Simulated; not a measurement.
# O2S2CH3, revPBE0: a self-consistent calculation at fixed positions

Program: an electronic-structure code (development build), plane waves with its own PAW datasets. The system is an isolated atom, molecule or cluster in a periodic box.

## Input

Lengths are in Å, energies in eV and positions fractional. Keys for the starting density, mixing and convergence are left out.

```yaml
crystal:
  lattice:
    - [11.229633, 0.0, 0.0]
    - [0.0, 11.307815, 0.0]
    - [0.0, 0.0, 11.988716]
  atoms:
    - { symbol: O, position: [0.470464686, 0.409446617, 0.477250338], spin: 0.0 }
    - { symbol: S, position: [0.376583761, 0.513779673, 0.421730512], spin: 0.0 }
    - { symbol: O, position: [0.48602515, 0.600112133, 0.362853695], spin: 1.0 }
    - { symbol: C, position: [0.496383069, 0.443037935, 0.589764719], spin: 0.0 }
    - { symbol: S, position: [0.623416239, 0.536134448, 0.589592248], spin: 0.0 }
    - { symbol: H, position: [0.516790959, 0.363386189, 0.637146305], spin: 0.0 }
    - { symbol: H, position: [0.423409323, 0.485185824, 0.627871531], spin: 0.0 }
    - { symbol: H, position: [0.5708671, 0.636613811, 0.558526901], spin: 0.0 }
kpoints:
  mp_grid: { grid: [1, 1, 1], shift: [0, 0, 0] }
magnetization:
  spin_polarized: true
scf:
  occupations: { method: fermi_dirac, width: 0.0639 }
hamiltonian:
  pseudopotentials: { kind: paw }
  xc: revpbe0
basis:
  ecutwfc: 420
```

## Result

- Free energy: -3241.5401 eV per cell, -405.1925 eV per atom (its zero depends on the PAW datasets)
- Valence electrons: 31
- k-points at the start of the run: 1
- Spin: collinear
- Total spin moment of the cell: about 1.0 μB

Electrons near each atom are the smooth valence density's integral over a sphere (radii in Å: O 0.95, S 1.32, C 1.06, H 0.66). The spheres may overlap, only waves up to 11 Å⁻¹ are summed, and the values aren't ionic charges. The spin moments are the program's own, from other spheres that don't overlap.

| Atom | Electrons | Spin moment, μB |
|---|---|---|
| O 1 | 5.85 | 0.00 |
| S 2 | 5.74 | 0.12 |
| O 3 | 5.46 | 0.51 |
| C 4 | 4.73 | 0.00 |
| S 5 | 5.74 | 0.00 |
| H 6 | 0.88 | 0.00 |
| H 7 | 0.94 | 0.00 |
| H 8 | 0.78 | 0.00 |

Long-wave Fourier components of the smooth valence density, as its integral over the cell times exp(-iG·r), in electrons:

| h k l | d, Å | Re | Im |
|---|---|---|---|
| 0 0 1 | 11.989 | -24.8 | -1.27 |
| 0 1 0 | 11.308 | -26.6 | 0.69 |
| 1 0 0 | 11.230 | -26.2 | -1.38 |
| 0 1 1 | 8.226 | 24.1 | 1.21 |
| 0 1 -1 | 8.226 | 18.7 | -0.36 |
| 1 0 1 | 8.196 | 16.8 | 2.79 |
| 1 0 -1 | 8.196 | 25.1 | -0.22 |
| 1 1 0 | 7.968 | 21.1 | 1.14 |
| 1 -1 0 | 7.968 | 23.3 | 1.43 |
| 1 1 1 | 6.636 | -15.9 | -3.83 |
| 1 1 -1 | 6.636 | -17.7 | -0.21 |
| 1 -1 1 | 6.636 | -12.4 | -0.52 |
| 1 -1 -1 | 6.636 | -25.4 | -0.19 |
| 0 0 2 | 5.994 | 11.0 | 1.35 |

This state isn't known to be the ground state.
